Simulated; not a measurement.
# BiKO6Li6, a composed functional: a self-consistent calculation at fixed positions

Program: an electronic-structure code (development build), plane waves with its own PAW datasets. The cell is disordered. It was generated, and needn't be a real material.

## Input

Lengths are in Å, energies in eV and positions fractional. Keys for the starting density, mixing and convergence are left out.

```yaml
crystal:
  lattice:
    - [5.213669, 0.918955, 0.761665]
    - [-0.073509, 5.925911, 0.208923]
    - [-0.404544, 0.629232, 5.477335]
  atoms:
    - { symbol: Bi, position: [0.753503, 0.216493, 0.42575] }
    - { symbol: K, position: [0.399122, 0.362704, 0.995421] }
    - { symbol: O, position: [0.934243, 0.169618, 0.009794] }
    - { symbol: O, position: [0.327118, 0.372833, 0.449299] }
    - { symbol: O, position: [0.726763, 0.558465, 0.206536] }
    - { symbol: O, position: [0.046126, 0.439072, 0.326896] }
    - { symbol: O, position: [0.126788, 0.088729, 0.253108] }
    - { symbol: O, position: [0.80356, 0.445176, 0.682038] }
    - { symbol: Li, position: [0.618634, 0.907853, 0.212721] }
    - { symbol: Li, position: [0.982501, 0.793159, 0.467077] }
    - { symbol: Li, position: [0.700431, 0.739438, 0.838883] }
    - { symbol: Li, position: [0.357744, 0.051318, 0.640877] }
    - { symbol: Li, position: [0.105041, 0.828337, 0.950953] }
    - { symbol: Li, position: [0.431155, 0.660911, 0.536151] }
kpoints:
  mp_grid: { grid: [4, 3, 4], shift: [0.5, 0.0, 0.0] }
magnetization:
  spin_polarized: false
scf:
  occupations: { method: fermi_dirac }
  lower_state_search: "off"
hamiltonian:
  pseudopotentials: { kind: paw }
  xc: { exchange: r2scan, correlation: pbesol }
basis:
  ecutwfc: 500
```

## Result

- Free energy: -18613.5629 eV per cell, -1329.5402 eV per atom (its zero depends on the PAW datasets)
- Energy extrapolated to zero smearing: -18613.5410 eV per cell
- Valence electrons: 78
- k-points at the start of the run: 24
- Spin: not polarised

Electrons near each atom are the smooth valence density's integral over a sphere (radii in Å: Bi 1.40, K 1.40, O 0.95, Li 1.40). The spheres may overlap, only waves up to 11 Å⁻¹ are summed, and the values aren't ionic charges.

| Atom | Electrons |
|---|---|
| Bi 1 | 12.97 |
| K 2 | 7.98 |
| O 3 | 5.44 |
| O 4 | 5.65 |
| O 5 | 5.63 |
| O 6 | 5.55 |
| O 7 | 5.58 |
| O 8 | 5.59 |
| Li 9 | 2.84 |
| Li 10 | 2.80 |
| Li 11 | 2.93 |
| Li 12 | 2.98 |
| Li 13 | 2.66 |
| Li 14 | 2.97 |

Long-wave Fourier components of the smooth valence density, as the integral over the cell of the density times exp(-iG·r), in electrons:

| h k l | d, Å | Re | Im |
|---|---|---|---|
| 0 1 0 | 5.794 | -9.99 | -21.7 |
| 0 0 1 | 5.454 | -8.78 | -15.4 |
| 1 0 0 | 5.264 | 5.09 | 9.78 |
| 0 1 1 | 4.275 | -4.53 | 4.79 |
| 1 1 0 | 4.233 | 6.25 | -5.82 |
| 1 0 1 | 3.920 | 0.56 | -9.92 |
| 0 1 -1 | 3.724 | 10.3 | 5.03 |
| 1 0 -1 | 3.668 | -0.15 | 1.83 |
| 1 -1 0 | 3.628 | 3.65 | -0.59 |
| 1 1 1 | 3.625 | -1.98 | -1.57 |
| 1 1 -1 | 3.120 | 0.29 | -2.65 |
| 1 -1 -1 | 3.079 | 6.95 | 2.17 |
| 1 -1 1 | 2.966 | 15.9 | -3.23 |
| 0 2 0 | 2.897 | -1.03 | 2.59 |

This state isn't known to be the ground state.
